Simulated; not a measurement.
# Ta, a composed functional: a self-consistent calculation at fixed positions

Program: an electronic-structure code (development build), plane waves with its own PAW datasets. The system is an isolated atom, molecule or cluster in a periodic box.

## Input

Lengths are in Å, energies in eV and positions fractional. Keys for the starting density, mixing and convergence are left out.

```yaml
crystal:
  lattice:
    - [8.169711, 0.0, 0.0]
    - [0.0, 8.169711, 0.0]
    - [0.0, 0.0, 8.169711]
  atoms:
    - { symbol: Ta, position: [0.5, 0.5, 0.5], spin: 3.0 }
kpoints:
  mp_grid: { grid: [1, 1, 1], shift: [0.0, 0.0, 0.0] }
magnetization:
  spin_polarized: true
scf:
  occupations: { method: fermi_dirac }
hamiltonian:
  pseudopotentials: { kind: paw }
  xc: { exchange: r2scan, correlation: pbesol }
basis:
  ecutwfc: 500
```

## Result

- Free energy: -9948.4292 eV per cell, -9948.4292 eV per atom (its zero depends on the PAW datasets)
- Energy extrapolated to zero smearing: -9948.4285 eV per cell
- Valence electrons: 13
- k-points at the start of the run: 1 (the crystal's symmetry wasn't imposed)
- Spin: collinear
- Total spin moment of the cell: about 3.0 μB

Electrons near each atom are the smooth valence density's integral over a sphere (radii in Å: Ta 1.40). The spheres may overlap, only waves up to 11 Å⁻¹ are summed, and the values aren't ionic charges. The spin moments are the program's own, from other spheres that don't overlap.

| Atom | Electrons | Spin moment, μB |
|---|---|---|
| Ta 1 | 10.73 | 3.02 |

Long-wave Fourier components of the smooth valence density, as its integral over the cell times exp(-iG·r), in electrons:

| h k l | d, Å | Re | Im |
|---|---|---|---|
| 0 0 1 | 8.170 | -11.6 | 0.00 |
| 0 1 0 | 8.170 | -11.6 | 0.00 |
| 1 0 0 | 8.170 | -11.6 | 0.00 |
| 0 1 1 | 5.777 | 10.4 | 0.00 |
| 0 1 -1 | 5.777 | 10.4 | 0.00 |
| 1 0 1 | 5.777 | 10.4 | 0.00 |
| 1 0 -1 | 5.777 | 10.4 | 0.00 |
| 1 1 0 | 5.777 | 10.4 | 0.00 |
| 1 -1 0 | 5.777 | 10.4 | 0.00 |
| 1 1 1 | 4.717 | -9.45 | 0.00 |
| 1 1 -1 | 4.717 | -9.40 | 0.00 |
| 1 -1 1 | 4.717 | -9.40 | 0.00 |
| 1 -1 -1 | 4.717 | -9.40 | 0.00 |
| 0 0 2 | 4.085 | 8.65 | 0.00 |

This state isn't known to be the ground state.
